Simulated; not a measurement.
# Cu2ZnSnS4, r2SCAN +U: a self-consistent calculation at fixed positions

Program: an electronic-structure code (development build), plane waves with its own PAW datasets. The cell matches entry 4328658 of the Crystallography Open Database, at 0.995 times its volume per atom.

## Input

Lengths are in Å, energies in eV and positions fractional. Keys for the starting density, mixing and convergence are left out.

```yaml
crystal:
  lattice:
    - [-2.71272532, 2.71272532, 5.41606576]
    - [2.71272532, -2.71272532, 5.41606576]
    - [2.71272532, 2.71272532, -5.41606576]
  atoms:
    - { symbol: Cu, position: [0.0, 0.0, 0.0] }
    - { symbol: Cu, position: [0.75, 0.25, 0.5] }
    - { symbol: Zn, position: [0.25, 0.75, 0.5] }
    - { symbol: Sn, position: [0.5, 0.5, 0.0] }
    - { symbol: S, position: [0.37161, 0.88441, 0.9996] }
    - { symbol: S, position: [0.11559, 0.11519, 0.4872] }
    - { symbol: S, position: [0.88481, 0.37201, 0.0004] }
    - { symbol: S, position: [0.62799, 0.62839, 0.5128] }
kpoints:
  mp_grid: { grid: [4, 4, 5], shift: [0.0, 0.0, 0.0] }
magnetization:
  spin_polarized: true
scf:
  occupations: { method: tetrahedron }
hamiltonian:
  pseudopotentials: { kind: paw }
  xc: r2scan
  hubbard:
    projectors: all-electron-ortho-atomic
    sites: [{ species: Cu, l: d, u_eff: 3.07 }]
basis:
  ecutwfc: 500
```

## Result

- Free energy: -26254.1245 eV per cell, -3281.7656 eV per atom (its zero depends on the PAW datasets)
- Valence electrons: 88
- k-points at the start of the run: 42
- Spin: collinear, with every site's spin moment under 0.01 μB

Electrons near each atom are the smooth valence density's integral over a sphere (radii in Å: Cu 1.40, Zn 1.40, Sn 1.40, S 1.32). The spheres may overlap, only waves up to 11 Å⁻¹ are summed, and the values aren't ionic charges.

| Atom | Electrons |
|---|---|
| Cu 1 | 18.70 |
| Cu 2 | 18.71 |
| Zn 3 | 11.48 |
| Sn 4 | 12.36 |
| S 5 | 5.48 |
| S 6 | 5.48 |
| S 7 | 5.48 |
| S 8 | 5.48 |

Long-wave Fourier components of the smooth valence density, as its integral over the cell times exp(-iG·r), in electrons:

| h k l | d, Å | Re | Im |
|---|---|---|---|
| 1 1 -1 | 5.416 | 0.13 | 0.00 |
| 0 1 0 | 4.851 | 6.64 | -6.79 |
| 0 1 -1 | 4.851 | 6.64 | 6.79 |
| 1 0 0 | 4.851 | 6.64 | 6.79 |
| 1 0 -1 | 4.851 | 6.64 | -6.79 |
| 0 0 1 | 3.836 | 0.16 | 0.00 |
| 1 -1 0 | 3.836 | 0.16 | 0.00 |
| 0 2 -1 | 3.131 | 46.7 | 11.3 |
| 1 1 0 | 3.131 | 46.7 | -11.3 |
| 1 1 -2 | 3.131 | 46.7 | -11.3 |
| 2 0 -1 | 3.131 | 46.7 | 11.3 |
| 1 2 -2 | 3.006 | 6.32 | -6.26 |
| 1 2 -1 | 3.006 | 6.32 | 6.26 |
| 2 1 -2 | 3.006 | 6.32 | 6.26 |

This state isn't known to be the ground state.
